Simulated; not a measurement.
# Ru3Zr3Si3, r2SCAN: a self-consistent calculation at fixed positions

Program: an electronic-structure code (development build), plane waves with its own PAW datasets. The cell is strained, with displaced atoms. It was generated, and needn't be a real material.

## Input

Lengths are in Å, energies in eV and positions fractional. Keys for the starting density, mixing and convergence are left out.

```yaml
crystal:
  lattice:
    - [3.462159, 5.92072, -0.079761]
    - [-3.362063, 5.862929, -0.009093]
    - [-0.038821, -0.028181, 3.802715]
  atoms:
    - { symbol: Ru, position: [0.255615, 0.739538, 0.99347] }
    - { symbol: Ru, position: [0.751656, 0.015486, 0.016426] }
    - { symbol: Ru, position: [0.990283, 0.260106, 0.973455] }
    - { symbol: Zr, position: [0.590406, 0.392537, 0.478007] }
    - { symbol: Zr, position: [0.451292, 0.993679, 0.544343] }
    - { symbol: Zr, position: [0.007288, 0.558283, 0.455742] }
    - { symbol: Si, position: [0.988234, 0.01368, 0.50864] }
    - { symbol: Si, position: [0.356867, 0.322289, 0.023727] }
    - { symbol: Si, position: [0.674617, 0.665954, 0.985507] }
kpoints:
  mp_grid: { grid: [3, 3, 5], shift: [0.5, 0.0, 0.0] }
magnetization:
  spin_polarized: false
scf:
  occupations: { method: cold, width: 0.0879 }
  lower_state_search: "off"
hamiltonian:
  pseudopotentials: { kind: paw }
  xc: r2scan
basis:
  ecutwfc: 500
```

## Result

- Free energy: -32181.5571 eV per cell, -3575.7286 eV per atom (its zero depends on the PAW datasets)
- Energy extrapolated to zero smearing: -32181.5571 eV per cell
- Valence electrons: 96
- k-points at the start of the run: 23
- Spin: not polarised

Electrons near each atom are the smooth valence density's integral over a sphere (radii in Å: Ru 1.40, Zr 1.40, Si 1.40). The spheres may overlap, only waves up to 11 Å⁻¹ are summed, and the values aren't ionic charges.

| Atom | Electrons |
|---|---|
| Ru 1 | 15.07 |
| Ru 2 | 15.37 |
| Ru 3 | 15.27 |
| Zr 4 | 10.10 |
| Zr 5 | 10.03 |
| Zr 6 | 9.98 |
| Si 7 | 3.72 |
| Si 8 | 3.84 |
| Si 9 | 3.71 |

Long-wave Fourier components of the smooth valence density, as its integral over the cell times exp(-iG·r), in electrons:

| h k l | d, Å | Re | Im |
|---|---|---|---|
| 1 0 0 | 5.947 | 5.53 | 3.28 |
| 1 1 0 | 5.891 | 7.07 | 2.13 |
| 0 1 0 | 5.862 | 5.22 | -3.96 |
| 0 0 1 | 3.802 | 14.6 | 0.17 |
| 2 1 0 | 3.428 | -12.4 | -10.7 |
| 1 -1 0 | 3.411 | -19.4 | 12.1 |
| 1 2 0 | 3.379 | -11.3 | 9.70 |
| 1 0 -1 | 3.240 | 10.2 | 0.20 |
| 1 1 -1 | 3.216 | 9.34 | -0.09 |
| 0 1 1 | 3.205 | 11.7 | 3.75 |
| 0 1 -1 | 3.175 | 9.87 | -2.22 |
| 1 1 1 | 3.173 | 18.2 | -1.15 |
| 1 0 1 | 3.167 | 14.1 | -1.50 |
| 2 0 0 | 2.974 | 3.47 | -0.06 |

This state isn't known to be the ground state.
